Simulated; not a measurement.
# BaTiO3, a composed functional: a self-consistent calculation at fixed positions

Program: an electronic-structure code (development build), plane waves with its own PAW datasets. The cell matches entry 1542140 of the Crystallography Open Database, at 1.001 times its volume per atom.

## Input

Lengths are in Å, energies in eV and positions fractional. Keys for the starting density, mixing and convergence are left out.

```yaml
crystal:
  lattice:
    - [3.99725603, 0.0, 0.0]
    - [0.0, 3.99725603, 0.0]
    - [0.0, 0.0, 3.99725603]
  atoms:
    - { symbol: Ba, position: [0.0, 0.0, 0.0], spin: 0.0 }
    - { symbol: Ti, position: [0.5, 0.5, 0.5], spin: 1.0 }
    - { symbol: O, position: [0.0, 0.5, 0.5], spin: 0.0 }
    - { symbol: O, position: [0.5, 0.0, 0.5], spin: 0.0 }
    - { symbol: O, position: [0.5, 0.5, 0.0], spin: 0.0 }
kpoints:
  mp_grid: { grid: [3, 3, 3], shift: [0, 0, 0] }
magnetization:
  spin_polarized: true
scf:
  occupations: { method: fermi_dirac, width: 0.0141 }
hamiltonian:
  pseudopotentials: { kind: paw }
  xc:
    exchange: hjs_pbesol
    correlation: pbesol
    exx: { coeff: 0.298, omega: 0.207 }
basis:
  ecutwfc: 420
```

## Result

The hybrid ran on the mesh above. Its free energy and density were then corrected to a 5×5×5 mesh, by adding the change that a PBEsol run showed between the two meshes.

- Free energy: -10076.0467 eV per cell, -2015.2093 eV per atom (its zero depends on the PAW datasets)
- Valence electrons: 40
- k-points at the start of the run: 4
- Spin: collinear, with every site's spin moment under 0.01 μB

Electrons near each atom are the smooth valence density's integral over a sphere (radii in Å: Ba 1.40, Ti 1.40, O 0.95). The spheres may overlap, only waves up to 11 Å⁻¹ are summed, and the values aren't ionic charges.

| Atom | Electrons |
|---|---|
| Ba 1 | 7.42 |
| Ti 2 | 11.60 |
| O 3 | 5.74 |
| O 4 | 5.74 |
| O 5 | 5.74 |

Long-wave Fourier components of the smooth valence density, as its integral over the cell times exp(-iG·r), in electrons:

| h k l | d, Å | Re | Im |
|---|---|---|---|
| 0 0 1 | 3.997 | -8.46 | 0.00 |
| 0 1 0 | 3.997 | -8.46 | 0.00 |
| 1 0 0 | 3.997 | -8.46 | 0.00 |
| 0 1 1 | 2.826 | 5.40 | 0.00 |
| 0 1 -1 | 2.826 | 5.40 | 0.00 |
| 1 0 1 | 2.826 | 5.40 | 0.00 |
| 1 0 -1 | 2.826 | 5.40 | 0.00 |
| 1 1 0 | 2.826 | 5.40 | 0.00 |
| 1 -1 0 | 2.826 | 5.40 | 0.00 |
| 1 1 1 | 2.308 | 7.14 | 0.00 |
| 1 1 -1 | 2.308 | 7.14 | 0.00 |
| 1 -1 1 | 2.308 | 7.14 | 0.00 |
| 1 -1 -1 | 2.308 | 7.14 | 0.00 |
| 0 0 2 | 1.999 | 14.7 | 0.00 |

This state isn't known to be the ground state.
